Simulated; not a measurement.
# Fe2O4, PBEsol +U: a self-consistent calculation at fixed positions

Program: an electronic-structure code (development build), plane waves with its own PAW datasets. The cell is a known structure type with other elements put in, at an estimated volume. It was generated, and needn't be a real material.

## Input

Lengths are in Å, energies in eV and positions fractional. Keys for the starting density, mixing and convergence are left out.

```yaml
crystal:
  lattice:
    - [4.45353109, 0.0, 0.0]
    - [0.0, 4.45353109, 0.0]
    - [0.0, 0.0, 2.92753613]
  atoms:
    - { symbol: Fe, position: [0.0, 0.0, 0.0], spin: 4.0 }
    - { symbol: Fe, position: [0.5, 0.5, 0.5], spin: 4.0 }
    - { symbol: O, position: [0.304, 0.304, 0.0] }
    - { symbol: O, position: [0.696, 0.696, 0.0] }
    - { symbol: O, position: [0.804, 0.196, 0.5] }
    - { symbol: O, position: [0.196, 0.804, 0.5] }
kpoints:
  mp_grid: { grid: [4, 4, 6], shift: [0.5, 0.5, 0.5] }
magnetization:
  spin_polarized: true
scf:
  occupations: { method: fermi_dirac, width: 0.0122 }
hamiltonian:
  pseudopotentials: { kind: paw }
  xc: pbesol
  hubbard:
    projectors: all-electron-ortho-atomic
    sites: [{ species: Fe, l: d, u_eff: 3.1 }]
basis:
  ecutwfc: 420
```

## Result

- Free energy: -11133.6757 eV per cell, -1855.6126 eV per atom (its zero depends on the PAW datasets)
- Energy extrapolated to zero smearing: -11133.6757 eV per cell
- Valence electrons: 56
- k-points at the start of the run: 9
- Spin: collinear
- Total spin moment of the cell: about 8.0 μB

Electrons near each atom are the smooth valence density's integral over a sphere (radii in Å: Fe 1.40, O 0.95). The spheres may overlap, only waves up to 11 Å⁻¹ are summed, and the values aren't ionic charges. The spin moments are the program's own, from other spheres that don't overlap.

| Atom | Electrons | Spin moment, μB |
|---|---|---|
| Fe 1 | 16.60 | 3.33 |
| Fe 2 | 16.60 | 3.33 |
| O 3 | 5.67 | 0.14 |
| O 4 | 5.67 | 0.14 |
| O 5 | 5.67 | 0.14 |
| O 6 | 5.67 | 0.14 |

Long-wave Fourier components of the smooth valence density, as its integral over the cell times exp(-iG·r), in electrons:

| h k l | d, Å | Re | Im |
|---|---|---|---|
| 1 1 0 | 3.149 | 24.7 | 0.00 |
| 1 -1 0 | 3.149 | 24.7 | 0.00 |
| 0 1 1 | 2.446 | 14.5 | 0.00 |
| 0 1 -1 | 2.446 | 14.5 | 0.00 |
| 1 0 1 | 2.446 | 14.5 | 0.00 |
| 1 0 -1 | 2.446 | 14.5 | 0.00 |
| 0 2 0 | 2.227 | 7.68 | 0.00 |
| 2 0 0 | 2.227 | 7.68 | 0.00 |
| 1 1 1 | 2.144 | -11.7 | 0.00 |
| 1 1 -1 | 2.144 | -11.7 | 0.00 |
| 1 -1 1 | 2.144 | 11.7 | 0.00 |
| 1 -1 -1 | 2.144 | 11.7 | 0.00 |
| 1 2 0 | 1.992 | 7.05 | 0.00 |
| 1 -2 0 | 1.992 | -7.05 | 0.00 |

This state isn't known to be the ground state.
